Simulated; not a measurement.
# Rh5Sr, PBE: a self-consistent calculation at fixed positions

Program: an electronic-structure code (development build), plane waves with its own PAW datasets. The cell is a known structure type with other elements put in, then strained and with its atoms displaced. It was generated, and needn't be a real material.

## Input

Lengths are in Å, energies in eV and positions fractional. Keys for the starting density, mixing and convergence are left out.

```yaml
crystal:
  lattice:
    - [5.305053, 0.018915, 0.090985]
    - [-2.636145, 4.465924, -0.049921]
    - [0.07357, -0.004135, 4.260239]
  atoms:
    - { symbol: Rh, position: [0.505824, 0.00866, 0.517885] }
    - { symbol: Rh, position: [0.499119, 0.522536, 0.511987] }
    - { symbol: Rh, position: [0.01846, 0.504096, 0.478497] }
    - { symbol: Rh, position: [0.332426, 0.667324, 0.99356] }
    - { symbol: Rh, position: [0.672214, 0.323944, 0.013767] }
    - { symbol: Sr, position: [0.013564, 0.008798, 0.002508] }
kpoints:
  mp_grid: { grid: [4, 4, 4], shift: [0.0, 0.5, 0.5] }
magnetization:
  spin_polarized: false
scf:
  occupations: { method: fermi_dirac }
  lower_state_search: "off"
hamiltonian:
  pseudopotentials: { kind: paw }
  xc: pbe
basis:
  ecutwfc: 420
```

## Result

- Free energy: -35558.4094 eV per cell, -5926.4016 eV per atom (its zero depends on the PAW datasets)
- Energy extrapolated to zero smearing: -35558.2489 eV per cell
- Valence electrons: 95
- k-points at the start of the run: 32
- Spin: not polarised

Electrons near each atom are the smooth valence density's integral over a sphere (radii in Å: Rh 1.40, Sr 1.40). The spheres may overlap, only waves up to 11 Å⁻¹ are summed, and the values aren't ionic charges.

| Atom | Electrons |
|---|---|
| Rh 1 | 16.51 |
| Rh 2 | 16.46 |
| Rh 3 | 16.46 |
| Rh 4 | 16.48 |
| Rh 5 | 16.36 |
| Sr 6 | 8.20 |

Long-wave Fourier components of the smooth valence density, as its integral over the cell times exp(-iG·r), in electrons:

| h k l | d, Å | Re | Im |
|---|---|---|---|
| 1 0 0 | 4.577 | -20.3 | -1.56 |
| 1 -1 0 | 4.548 | -21.9 | 3.43 |
| 0 1 0 | 4.475 | -19.6 | 0.80 |
| 0 0 1 | 4.258 | -6.60 | -0.01 |
| 1 0 1 | 3.163 | 6.39 | -2.77 |
| 1 -1 1 | 3.157 | 2.73 | -0.73 |
| 0 1 -1 | 3.088 | 6.46 | -3.77 |
| 0 1 1 | 3.082 | 3.95 | 0.26 |
| 1 0 -1 | 3.074 | 4.18 | 4.01 |
| 1 -1 -1 | 3.062 | 4.83 | -3.30 |
| 2 -1 0 | 2.651 | 13.5 | -1.22 |
| 1 1 0 | 2.608 | 13.1 | 0.65 |
| 1 -2 0 | 2.592 | 13.2 | -5.14 |
| 2 0 0 | 2.288 | 18.3 | -2.63 |

This state isn't known to be the ground state.
